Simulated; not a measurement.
# ScV2O8K3, PBE: a self-consistent calculation at fixed positions

Program: an electronic-structure code (development build), plane waves with its own PAW datasets. The cell is strained, with displaced atoms. It was generated, and needn't be a real material.

## Input

Lengths are in Å, energies in eV and positions fractional. Keys for the starting density, mixing and convergence are left out.

```yaml
crystal:
  lattice:
    - [5.745113, 0.055668, 0.12331]
    - [-2.824346, 5.315756, -0.086698]
    - [0.15991, -0.037501, 7.45386]
  atoms:
    - { symbol: Sc, position: [0.995036, 0.995991, 0.502617] }
    - { symbol: V, position: [0.669078, 0.331404, 0.743686] }
    - { symbol: V, position: [0.332957, 0.659988, 0.246755] }
    - { symbol: O, position: [0.667576, 0.348218, 0.969695] }
    - { symbol: O, position: [0.334493, 0.65573, 0.025923] }
    - { symbol: O, position: [0.341467, 0.178934, 0.659687] }
    - { symbol: O, position: [0.83438, 0.165591, 0.665735] }
    - { symbol: O, position: [0.821806, 0.655087, 0.676311] }
    - { symbol: O, position: [0.170283, 0.348625, 0.34507] }
    - { symbol: O, position: [0.169432, 0.827377, 0.333308] }
    - { symbol: O, position: [0.648442, 0.820932, 0.328421] }
    - { symbol: K, position: [0.659726, 0.328422, 0.311218] }
    - { symbol: K, position: [0.342167, 0.663168, 0.683772] }
    - { symbol: K, position: [0.009471, 0.99663, 0.003826] }
kpoints:
  mp_grid: { grid: [4, 4, 3], shift: [0.5, 0.0, 0.0] }
magnetization:
  spin_polarized: false
scf:
  occupations: { method: fermi_dirac }
  lower_state_search: "off"
hamiltonian:
  pseudopotentials: { kind: paw }
  xc: pbe
basis:
  ecutwfc: 420
```

## Result

- Free energy: -17129.1618 eV per cell, -1223.5116 eV per atom (its zero depends on the PAW datasets)
- Energy extrapolated to zero smearing: -17129.1618 eV per cell
- Valence electrons: 112
- k-points at the start of the run: 24
- Spin: not polarised

Electrons near each atom are the smooth valence density's integral over a sphere (radii in Å: Sc 1.40, V 1.40, O 0.95, K 1.40). The spheres may overlap, only waves up to 11 Å⁻¹ are summed, and the values aren't ionic charges.

| Atom | Electrons |
|---|---|
| Sc 1 | 9.77 |
| V 2 | 14.27 |
| V 3 | 14.50 |
| O 4 | 5.65 |
| O 5 | 5.70 |
| O 6 | 5.67 |
| O 7 | 5.74 |
| O 8 | 5.65 |
| O 9 | 5.65 |
| O 10 | 5.71 |
| O 11 | 5.69 |
| K 12 | 7.86 |
| K 13 | 7.87 |
| K 14 | 7.79 |

Long-wave Fourier components of the smooth valence density, as its integral over the cell times exp(-iG·r), in electrons:

| h k l | d, Å | Re | Im |
|---|---|---|---|
| 0 0 1 | 7.448 | -14.3 | 0.17 |
| 0 1 0 | 5.343 | -4.86 | 0.17 |
| 1 0 0 | 5.098 | -3.86 | -0.19 |
| 1 -1 0 | 5.017 | -1.22 | 0.58 |
| 0 1 -1 | 4.363 | -23.7 | 1.15 |
| 0 1 1 | 4.320 | 10.4 | 1.27 |
| 1 0 1 | 4.274 | -23.4 | 0.31 |
| 1 -1 1 | 4.246 | 10.6 | -0.20 |
| 1 0 -1 | 4.143 | 11.5 | -0.47 |
| 1 -1 -1 | 4.082 | -22.1 | -1.45 |
| 0 0 2 | 3.724 | -19.0 | -1.34 |
| 0 1 -2 | 3.070 | 15.9 | -0.04 |
| 1 0 2 | 3.056 | 16.1 | -1.34 |
| 1 -1 2 | 3.053 | 19.3 | -0.98 |

This state isn't known to be the ground state.
